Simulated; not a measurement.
# Bi2, BLYP: a self-consistent calculation at fixed positions

Program: an electronic-structure code (development build), plane waves with its own PAW datasets. The cell is a known structure type with other elements put in, then strained and with its atoms displaced. It was generated, and needn't be a real material.

## Input

Lengths are in Å, energies in eV and positions fractional. Keys for the starting density, mixing and convergence are left out.

```yaml
crystal:
  lattice:
    - [2.973827, 4.961526, -0.012224]
    - [-2.797431, 4.859684, 0.130589]
    - [-0.257723, -3.178548, 7.747645]
  atoms:
    - { symbol: Bi, position: [0.08623, 0.085199, 0.222048] }
    - { symbol: Bi, position: [0.987511, 0.919014, 0.765631] }
kpoints:
  mp_grid: { grid: [4, 4, 3], shift: [0.5, 0.5, 0.5] }
magnetization:
  spin_polarized: false
scf:
  occupations: { method: methfessel_paxton, width: 0.0323 }
  lower_state_search: "off"
hamiltonian:
  pseudopotentials: { kind: paw }
  xc: blyp
basis:
  ecutwfc: 420
```

## Result

- Free energy: -24847.2017 eV per cell, -12423.6008 eV per atom (its zero depends on the PAW datasets)
- Energy extrapolated to zero smearing: -24847.2015 eV per cell
- Valence electrons: 30
- k-points at the start of the run: 24
- Spin: not polarised

Electrons near each atom are the smooth valence density's integral over a sphere (radii in Å: Bi 1.40). The spheres may overlap, only waves up to 11 Å⁻¹ are summed, and the values aren't ionic charges.

| Atom | Electrons |
|---|---|
| Bi 1 | 12.61 |
| Bi 2 | 12.61 |

Long-wave Fourier components of the smooth valence density, as its integral over the cell times exp(-iG·r), in electrons:

| h k l | d, Å | Re | Im |
|---|---|---|---|
| 0 0 1 | 7.778 | 3.78 | 0.15 |
| 1 0 0 | 4.905 | 21.1 | -4.97 |
| 0 1 0 | 4.843 | 19.6 | -0.26 |
| 1 1 -1 | 4.777 | 17.8 | -5.18 |
| 1 0 -1 | 4.689 | 9.30 | -2.58 |
| 1 1 0 | 4.565 | 14.3 | -3.58 |
| 0 1 -1 | 4.424 | 13.2 | -0.69 |
| 0 0 2 | 3.889 | -18.7 | -1.45 |
| 0 1 1 | 3.856 | -7.29 | -0.19 |
| 1 0 1 | 3.760 | -3.22 | 0.63 |
| 1 1 -2 | 3.709 | -8.03 | 2.68 |
| 1 0 -2 | 3.483 | -14.3 | 4.56 |
| 1 1 1 | 3.426 | -11.1 | 2.33 |
| 0 1 -2 | 3.286 | -11.9 | 1.08 |

This state isn't known to be the ground state.
